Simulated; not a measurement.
# As2Sc2Be2, PBE0: a self-consistent calculation at fixed positions

Program: an electronic-structure code (development build), plane waves with its own PAW datasets. The cell is a known structure type with other elements put in, at an estimated volume. It was generated, and needn't be a real material.

## Input

Lengths are in Å, energies in eV and positions fractional. Keys for the starting density, mixing and convergence are left out.

```yaml
crystal:
  lattice:
    - [4.016217, 0.0, 0.0]
    - [0.0, 4.016217, 0.0]
    - [0.0, 0.0, 6.662271]
  atoms:
    - { symbol: As, position: [0.0, 0.5, 0.7783] }
    - { symbol: As, position: [0.5, 0.0, 0.2217] }
    - { symbol: Sc, position: [0.0, 0.5, 0.353] }
    - { symbol: Sc, position: [0.5, 0.0, 0.647] }
    - { symbol: Be, position: [0.0, 0.0, 0.0] }
    - { symbol: Be, position: [0.5, 0.5, 0.0] }
kpoints:
  mp_grid: { grid: [3, 3, 2], shift: [0, 0, 0] }
magnetization:
  spin_polarized: false
scf:
  occupations: { method: fermi_dirac, width: 0.1286 }
hamiltonian:
  pseudopotentials: { kind: paw }
  xc: pbe0
basis:
  ecutwfc: 420
```

## Result

The hybrid ran on the mesh above. Its free energy and density were then corrected to a 5×5×3 mesh, by adding the change that a PBE run showed between the two meshes.

- Free energy: -14175.2323 eV per cell, -2362.5387 eV per atom (its zero depends on the PAW datasets)
- Valence electrons: 56
- k-points at the start of the run: 6
- Spin: not polarised

Electrons near each atom are the smooth valence density's integral over a sphere (radii in Å: As 1.40, Sc 1.40, Be 1.31). The spheres may overlap, only waves up to 11 Å⁻¹ are summed, and the values aren't ionic charges.

| Atom | Electrons |
|---|---|
| As 1 | 14.16 |
| As 2 | 14.16 |
| Sc 3 | 9.37 |
| Sc 4 | 9.37 |
| Be 5 | 1.69 |
| Be 6 | 1.69 |

Long-wave Fourier components of the smooth valence density, as its integral over the cell times exp(-iG·r), in electrons:

| h k l | d, Å | Re | Im |
|---|---|---|---|
| 0 0 1 | 6.662 | -3.70 | 0.00 |
| 0 1 1 | 3.440 | 0.00 | -10.4 |
| 0 1 -1 | 3.440 | 0.00 | 10.4 |
| 1 0 1 | 3.440 | 0.00 | 10.4 |
| 1 0 -1 | 3.440 | 0.00 | -10.4 |
| 0 0 2 | 3.331 | -22.3 | 0.00 |
| 1 1 0 | 2.840 | -30.3 | 0.00 |
| 1 -1 0 | 2.840 | -30.3 | 0.00 |
| 1 1 1 | 2.612 | 3.93 | 0.00 |
| 1 1 -1 | 2.612 | 3.93 | 0.00 |
| 1 -1 1 | 2.612 | 3.93 | 0.00 |
| 1 -1 -1 | 2.612 | 3.93 | 0.00 |
| 0 1 2 | 2.564 | 0.00 | -16.6 |
| 0 1 -2 | 2.564 | 0.00 | 16.6 |

This state isn't known to be the ground state.
